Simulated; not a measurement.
# Li4Fe2Si2O8, a composed functional: a self-consistent calculation at fixed positions

Program: an electronic-structure code (development build), plane waves with its own PAW datasets. The cell is strained, with displaced atoms. It was generated, and needn't be a real material.

## Input

Lengths are in Å, energies in eV and positions fractional. Keys for the starting density, mixing and convergence are left out.

```yaml
crystal:
  lattice:
    - [6.200845, -0.282379, 0.417225]
    - [-0.240716, 5.373554, -0.022924]
    - [0.330458, -0.021299, 4.996374]
  atoms:
    - { symbol: Li, position: [0.250938, 0.356101, 0.974094] }
    - { symbol: Li, position: [0.259502, 0.701941, 0.524397] }
    - { symbol: Li, position: [0.775923, 0.321601, 0.026578] }
    - { symbol: Li, position: [0.738664, 0.674914, 0.492948] }
    - { symbol: Fe, position: [0.509164, 0.826751, 0.977611] }
    - { symbol: Fe, position: [0.011712, 0.165963, 0.495401] }
    - { symbol: Si, position: [0.965645, 0.824642, 0.007122] }
    - { symbol: Si, position: [0.510971, 0.173599, 0.552194] }
    - { symbol: O, position: [0.227354, 0.703011, 0.885336] }
    - { symbol: O, position: [0.28394, 0.314108, 0.387316] }
    - { symbol: O, position: [0.762784, 0.681351, 0.899514] }
    - { symbol: O, position: [0.734691, 0.304066, 0.409995] }
    - { symbol: O, position: [0.990976, 0.137604, 0.907486] }
    - { symbol: O, position: [0.539288, 0.85657, 0.381906] }
    - { symbol: O, position: [0.509269, 0.169977, 0.832225] }
    - { symbol: O, position: [0.006082, 0.805886, 0.356797] }
kpoints:
  mp_grid: { grid: [3, 4, 4], shift: [0.5, 0.5, 0.5] }
magnetization:
  spin_polarized: false
scf:
  occupations: { method: gaussian, width: 0.0208 }
  lower_state_search: "off"
hamiltonian:
  pseudopotentials: { kind: paw }
  xc: { exchange: { b88: 0.29, rpw86: 0.71 }, correlation: vwn5 }
basis:
  ecutwfc: 420
```

## Result

- Free energy: -15856.4028 eV per cell, -991.0252 eV per atom (its zero depends on the PAW datasets)
- Energy extrapolated to zero smearing: -15856.3997 eV per cell
- Valence electrons: 100
- k-points at the start of the run: 24
- Spin: not polarised

Electrons near each atom are the smooth valence density's integral over a sphere (radii in Å: Li 1.40, Fe 1.40, Si 1.40, O 0.95). The spheres may overlap, only waves up to 11 Å⁻¹ are summed, and the values aren't ionic charges.

| Atom | Electrons |
|---|---|
| Li 1 | 3.43 |
| Li 2 | 3.88 |
| Li 3 | 3.88 |
| Li 4 | 4.21 |
| Fe 5 | 16.15 |
| Fe 6 | 15.95 |
| Si 7 | 5.77 |
| Si 8 | 7.06 |
| O 9 | 5.80 |
| O 10 | 5.71 |
| O 11 | 5.96 |
| O 12 | 5.92 |
| O 13 | 5.81 |
| O 14 | 5.74 |
| O 15 | 6.07 |
| O 16 | 5.76 |

Long-wave Fourier components of the smooth valence density, as its integral over the cell times exp(-iG·r), in electrons:

| h k l | d, Å | Re | Im |
|---|---|---|---|
| 1 0 0 | 6.141 | -0.35 | 2.47 |
| 0 1 0 | 5.357 | 15.2 | 1.24 |
| 0 0 1 | 4.963 | -0.57 | 2.45 |
| 1 -1 0 | 4.229 | 1.32 | 17.0 |
| 1 0 1 | 4.137 | -16.4 | -2.30 |
| 1 1 0 | 3.869 | -0.96 | -15.2 |
| 0 1 1 | 3.642 | -1.14 | 21.6 |
| 0 1 -1 | 3.640 | 0.30 | 19.3 |
| 1 0 -1 | 3.632 | -18.2 | 4.36 |
| 1 -1 1 | 3.373 | -9.28 | -0.51 |
| 1 1 1 | 3.183 | -7.89 | -0.84 |
| 1 -1 -1 | 3.084 | -8.73 | 4.75 |
| 2 0 0 | 3.071 | 17.2 | -4.30 |
| 1 1 -1 | 2.934 | -9.12 | -0.94 |

This state isn't known to be the ground state.
